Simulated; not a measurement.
# V2K2P2, a composed functional: a self-consistent calculation at fixed positions

Program: an electronic-structure code (development build), plane waves with its own PAW datasets. The cell is a known structure type with other elements put in, at an estimated volume. It was generated, and needn't be a real material.

## Input

Lengths are in Å, energies in eV and positions fractional. Keys for the starting density, mixing and convergence are left out.

```yaml
crystal:
  lattice:
    - [4.332492, 0.0, 0.0]
    - [0.0, 4.332492, 0.0]
    - [0.0, 0.0, 7.771123]
  atoms:
    - { symbol: V, position: [0.0, 0.0, 0.0], spin: 2.0 }
    - { symbol: V, position: [0.5, 0.5, 0.0], spin: 2.0 }
    - { symbol: K, position: [0.5, 0.0, 0.644] }
    - { symbol: K, position: [0.0, 0.5, 0.356] }
    - { symbol: P, position: [0.5, 0.0, 0.188] }
    - { symbol: P, position: [0.0, 0.5, 0.812] }
kpoints:
  mp_grid: { grid: [4, 4, 3], shift: [0, 0, 0] }
magnetization:
  spin_polarized: true
scf:
  occupations: { method: fermi_dirac }
hamiltonian:
  pseudopotentials: { kind: paw }
  xc: { preset: r2scan0, exx: 0.192 }
basis:
  ecutwfc: 500
```

## Result

- Free energy: -10437.6695 eV per cell, -1739.6116 eV per atom (its zero depends on the PAW datasets)
- Energy extrapolated to zero smearing: -10437.6694 eV per cell
- Valence electrons: 54
- k-points at the start of the run: 12
- Spin: collinear
- Total spin moment of the cell: about 6.0 μB

Electrons near each atom are the smooth valence density's integral over a sphere (radii in Å: V 1.40, K 1.40, P 1.39). The spheres may overlap, only waves up to 11 Å⁻¹ are summed, and the values aren't ionic charges. The spin moments are the program's own, from other spheres that don't overlap.

| Atom | Electrons | Spin moment, μB |
|---|---|---|
| V 1 | 11.92 | 2.54 |
| V 2 | 11.92 | 2.54 |
| K 3 | 7.86 | 0.03 |
| K 4 | 7.86 | 0.03 |
| P 5 | 4.55 | -0.15 |
| P 6 | 4.55 | -0.15 |

Long-wave Fourier components of the smooth valence density, as its integral over the cell times exp(-iG·r), in electrons:

| h k l | d, Å | Re | Im |
|---|---|---|---|
| 0 0 1 | 7.771 | 17.5 | 0.00 |
| 0 0 2 | 3.886 | 12.3 | 0.00 |
| 0 1 1 | 3.784 | 0.00 | 4.26 |
| 0 1 -1 | 3.784 | 0.00 | -4.26 |
| 1 0 1 | 3.784 | -0.05 | -4.29 |
| 1 0 -1 | 3.784 | 0.05 | 4.29 |
| 1 1 0 | 3.063 | 2.74 | 0.11 |
| 1 -1 0 | 3.063 | 2.74 | 0.11 |
| 0 1 2 | 2.893 | 0.00 | -11.8 |
| 0 1 -2 | 2.893 | 0.00 | 11.8 |
| 1 0 2 | 2.893 | -0.05 | 11.8 |
| 1 0 -2 | 2.893 | 0.05 | -11.8 |
| 1 1 1 | 2.850 | 20.9 | 0.08 |
| 1 1 -1 | 2.850 | 20.9 | 0.08 |

This state isn't known to be the ground state.
